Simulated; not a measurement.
# Ir2P, PBE: a self-consistent calculation at fixed positions

Program: an electronic-structure code (development build), plane waves with its own PAW datasets. The cell matches entry 9009054 of the Crystallography Open Database, at 1.021 times its volume per atom.

## Input

Lengths are in Å, energies in eV and positions fractional. Keys for the starting density, mixing and convergence are left out.

```yaml
crystal:
  lattice:
    - [0.0, 2.78637232, 2.78637232]
    - [2.78637232, 0.0, 2.78637232]
    - [2.78637232, 2.78637232, 0.0]
  atoms:
    - { symbol: Ir, position: [0.25, 0.25, 0.25], spin: 1, spin_axis: [0.00674, 0.4855, 0.87421] }
    - { symbol: Ir, position: [0.75, 0.75, 0.75], spin: 1, spin_axis: [-0.18307, -0.32333, 0.92841] }
    - { symbol: P, position: [0.0, 0.0, 0.0] }
kpoints:
  mp_grid: { grid: [6, 6, 6], shift: [0.0, 0.0, 0.0] }
magnetization:
  noncollinear: true
  spin_orbit: false
scf:
  occupations: { method: fermi_dirac }
hamiltonian:
  pseudopotentials: { kind: paw }
  xc: pbe
basis:
  ecutwfc: 420
```

## Result

- Free energy: -24627.4954 eV per cell, -8209.1651 eV per atom (its zero depends on the PAW datasets)
- Energy extrapolated to zero smearing: -24627.4762 eV per cell
- Valence electrons: 39
- k-points at the start of the run: 16
- Spin: spinor wavefunctions, with every site's spin moment under 0.01 μB

Electrons near each atom are the smooth valence density's integral over a sphere (radii in Å: Ir 1.40, P 1.39). The spheres may overlap, only waves up to 11 Å⁻¹ are summed, and the values aren't ionic charges.

| Atom | Electrons |
|---|---|
| Ir 1 | 16.31 |
| Ir 2 | 16.31 |
| P 3 | 5.67 |

Long-wave Fourier components of the smooth valence density, as its integral over the cell times exp(-iG·r), in electrons:

| h k l | d, Å | Re | Im |
|---|---|---|---|
| 0 0 1 | 3.217 | 1.97 | 0.00 |
| 0 1 0 | 3.217 | 1.97 | 0.00 |
| 1 0 0 | 3.217 | 1.97 | 0.00 |
| 1 1 1 | 3.217 | 1.97 | 0.00 |
| 0 1 1 | 2.786 | -17.0 | 0.00 |
| 1 0 1 | 2.786 | -17.0 | 0.00 |
| 1 1 0 | 2.786 | -17.0 | 0.00 |
| 0 1 -1 | 1.970 | 11.3 | 0.00 |
| 1 0 -1 | 1.970 | 11.3 | 0.00 |
| 1 1 2 | 1.970 | 11.3 | 0.00 |
| 1 -1 0 | 1.970 | 11.3 | 0.00 |
| 1 2 1 | 1.970 | 11.3 | 0.00 |
| 2 1 1 | 1.970 | 11.3 | 0.00 |
| 0 1 2 | 1.680 | -0.17 | 0.00 |

This state isn't known to be the ground state.
